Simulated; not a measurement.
# SnNbRh, PBE: a self-consistent calculation at fixed positions

Program: an electronic-structure code (development build), plane waves with its own PAW datasets. The cell matches entry 1523921 of the Crystallography Open Database, at 1.010 times its volume per atom.

## Input

Lengths are in Å, energies in eV and positions fractional. Keys for the starting density, mixing and convergence are left out.

```yaml
crystal:
  lattice:
    - [0.0, 3.075906, 3.075906]
    - [3.075906, 0.0, 3.075906]
    - [3.075906, 3.075906, 0.0]
  atoms:
    - { symbol: Sn, position: [0.25, 0.25, 0.25] }
    - { symbol: Nb, position: [0.0, 0.0, 0.0] }
    - { symbol: Rh, position: [0.5, 0.5, 0.5] }
kpoints:
  mp_grid: { grid: [5, 5, 5], shift: [0.0, 0.0, 0.0] }
magnetization:
  spin_polarized: false
scf:
  occupations: { method: fermi_dirac }
  lower_state_search: "off"
hamiltonian:
  pseudopotentials: { kind: paw }
  xc: pbe
basis:
  ecutwfc: 420
```

## Result

- Free energy: -16978.2552 eV per cell, -5659.4184 eV per atom (its zero depends on the PAW datasets)
- Energy extrapolated to zero smearing: -16978.1961 eV per cell
- Valence electrons: 44
- k-points at the start of the run: 10
- Spin: not polarised

Electrons near each atom are the smooth valence density's integral over a sphere (radii in Å: Sn 1.40, Nb 1.40, Rh 1.40). The spheres may overlap, only waves up to 11 Å⁻¹ are summed, and the values aren't ionic charges.

| Atom | Electrons |
|---|---|
| Sn 1 | 12.86 |
| Nb 2 | 11.32 |
| Rh 3 | 16.32 |

Long-wave Fourier components of the smooth valence density, as its integral over the cell times exp(-iG·r), in electrons:

| h k l | d, Å | Re | Im |
|---|---|---|---|
| 0 0 1 | 3.552 | -4.19 | -9.28 |
| 0 1 0 | 3.552 | -4.19 | -9.28 |
| 1 0 0 | 3.552 | -4.19 | -9.28 |
| 1 1 1 | 3.552 | -4.19 | 9.28 |
| 0 1 1 | 3.076 | 9.47 | 0.00 |
| 1 0 1 | 3.076 | 9.47 | 0.00 |
| 1 1 0 | 3.076 | 9.47 | 0.00 |
| 1 2 1 | 2.175 | 17.7 | 0.00 |
| 2 1 1 | 2.175 | 17.7 | 0.00 |
| 0 1 -1 | 2.175 | 17.7 | 0.00 |
| 1 0 -1 | 2.175 | 17.7 | 0.00 |
| 1 1 2 | 2.175 | 17.7 | 0.00 |
| 1 -1 0 | 2.175 | 17.7 | 0.00 |
| 0 1 2 | 1.855 | -2.64 | 4.59 |

This state isn't known to be the ground state.
